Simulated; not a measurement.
# Ba4Sb4Cd2, a composed functional: a self-consistent calculation at fixed positions

Program: an electronic-structure code (development build), plane waves with its own PAW datasets. The cell is a known structure type with other elements put in, at an estimated volume. It was generated, and needn't be a real material.

## Input

Lengths are in Å, energies in eV and positions fractional. Keys for the starting density, mixing and convergence are left out.

```yaml
crystal:
  lattice:
    - [0.0, 0.0, 7.062055]
    - [7.170426, -3.648835, 3.531028]
    - [7.170426, 3.648835, -3.531028]
  atoms:
    - { symbol: Ba, position: [0.29777, 0.06494, 0.66048] }
    - { symbol: Ba, position: [0.70223, 0.93506, 0.33952] }
    - { symbol: Ba, position: [0.20223, 0.66048, 0.06494] }
    - { symbol: Ba, position: [0.79777, 0.33952, 0.93506] }
    - { symbol: Sb, position: [0.29336, 0.81765, 0.40437] }
    - { symbol: Sb, position: [0.70664, 0.18235, 0.59563] }
    - { symbol: Sb, position: [0.20664, 0.40437, 0.81765] }
    - { symbol: Sb, position: [0.79336, 0.59563, 0.18235] }
    - { symbol: Cd, position: [0.25, 0.5, 0.5] }
    - { symbol: Cd, position: [0.75, 0.5, 0.5] }
kpoints:
  mp_grid: { grid: [4, 3, 3], shift: [0.5, 0.5, 0.5] }
magnetization:
  spin_polarized: false
scf:
  occupations: { method: fermi_dirac }
  lower_state_search: "off"
hamiltonian:
  pseudopotentials: { kind: paw }
  xc:
    exchange: { pbe: { weight: 1.0, kappa: 0.758, mu: 0.1762 } }
    correlation: pbe
basis:
  ecutwfc: 420
```

## Result

- Free energy: -65851.2155 eV per cell, -6585.1215 eV per atom (its zero depends on the PAW datasets)
- Energy extrapolated to zero smearing: -65851.2089 eV per cell
- Valence electrons: 140
- k-points at the start of the run: 12
- Spin: not polarised

Electrons near each atom are the smooth valence density's integral over a sphere (radii in Å: Ba 1.40, Sb 1.40, Cd 1.40). The spheres may overlap, only waves up to 11 Å⁻¹ are summed, and the values aren't ionic charges.

| Atom | Electrons |
|---|---|
| Ba 1 | 7.35 |
| Ba 2 | 7.35 |
| Ba 3 | 7.35 |
| Ba 4 | 7.35 |
| Sb 5 | 13.20 |
| Sb 6 | 13.20 |
| Sb 7 | 13.20 |
| Sb 8 | 13.20 |
| Cd 9 | 18.88 |
| Cd 10 | 18.88 |

Long-wave Fourier components of the smooth valence density, as its integral over the cell times exp(-iG·r), in electrons:

| h k l | d, Å | Re | Im |
|---|---|---|---|
| 0 1 1 | 7.170 | 41.6 | 0.00 |
| 0 0 1 | 6.504 | -41.4 | 0.00 |
| 0 1 0 | 6.504 | -41.4 | 0.00 |
| 1 0 -2 | 4.142 | -22.2 | 0.00 |
| 1 1 1 | 4.142 | -22.2 | 0.00 |
| 1 2 0 | 4.142 | 22.2 | 0.00 |
| 1 -1 -1 | 4.142 | 22.2 | 0.00 |
| 0 1 2 | 3.999 | -30.5 | 0.00 |
| 0 2 1 | 3.999 | -30.5 | 0.00 |
| 0 1 -1 | 3.649 | -20.6 | 0.00 |
| 0 2 2 | 3.585 | -25.7 | 0.00 |
| 2 1 -1 | 3.531 | 28.6 | 0.00 |
| 0 0 2 | 3.252 | 24.5 | 0.00 |
| 0 2 0 | 3.252 | 24.5 | 0.00 |

This state isn't known to be the ground state.
